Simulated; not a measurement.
# AuBr, r2SCAN: a self-consistent calculation at fixed positions

Program: an electronic-structure code (development build), plane waves with its own PAW datasets. The cell is a known structure type with other elements put in, then strained and with its atoms displaced. It was generated, and needn't be a real material.

## Input

Lengths are in Å, energies in eV and positions fractional. Keys for the starting density, mixing and convergence are left out.

```yaml
crystal:
  lattice:
    - [3.564747, -0.092397, -0.09634]
    - [-0.092397, 3.474411, 0.036159]
    - [-0.09634, 0.036159, 3.731926]
  atoms:
    - { symbol: Au, position: [0.96856, 0.035872, 0.865843] }
    - { symbol: Br, position: [0.407785, 0.413031, 0.429078] }
kpoints:
  mp_grid: { grid: [5, 5, 5], shift: [0.0, 0.0, 0.5] }
magnetization:
  spin_polarized: false
scf:
  occupations: { method: gaussian, width: 0.1028 }
  lower_state_search: "off"
hamiltonian:
  pseudopotentials: { kind: paw }
  xc: r2scan
basis:
  ecutwfc: 500
```

## Result

- Free energy: -15955.5739 eV per cell, -7977.7869 eV per atom (its zero depends on the PAW datasets)
- Energy extrapolated to zero smearing: -15955.5728 eV per cell
- Valence electrons: 26
- k-points at the start of the run: 63
- Spin: not polarised

Electrons near each atom are the smooth valence density's integral over a sphere (radii in Å: Au 1.40, Br 1.40). The spheres may overlap, only waves up to 11 Å⁻¹ are summed, and the values aren't ionic charges.

| Atom | Electrons |
|---|---|
| Au 1 | 17.63 |
| Br 2 | 6.09 |

Long-wave Fourier components of the smooth valence density, as its integral over the cell times exp(-iG·r), in electrons:

| h k l | d, Å | Re | Im |
|---|---|---|---|
| 0 0 1 | 3.728 | 5.58 | 8.57 |
| 1 0 0 | 3.558 | 9.99 | 0.57 |
| 0 1 0 | 3.470 | 9.74 | -4.82 |
| 1 0 -1 | 2.643 | 10.5 | -6.02 |
| 0 1 1 | 2.563 | 9.30 | 7.47 |
| 1 -1 0 | 2.551 | 11.1 | 4.18 |
| 0 1 -1 | 2.518 | 6.63 | -8.50 |
| 1 0 1 | 2.509 | 5.96 | 10.1 |
| 1 1 0 | 2.422 | 10.2 | 1.24 |
| 1 -1 -1 | 2.157 | 6.38 | -2.87 |
| 1 -1 1 | 2.057 | 1.47 | 6.77 |
| 1 1 -1 | 2.053 | 4.13 | -6.33 |
| 1 1 1 | 2.010 | 4.98 | 4.48 |
| 0 0 2 | 1.864 | -0.42 | 6.67 |

This state isn't known to be the ground state.
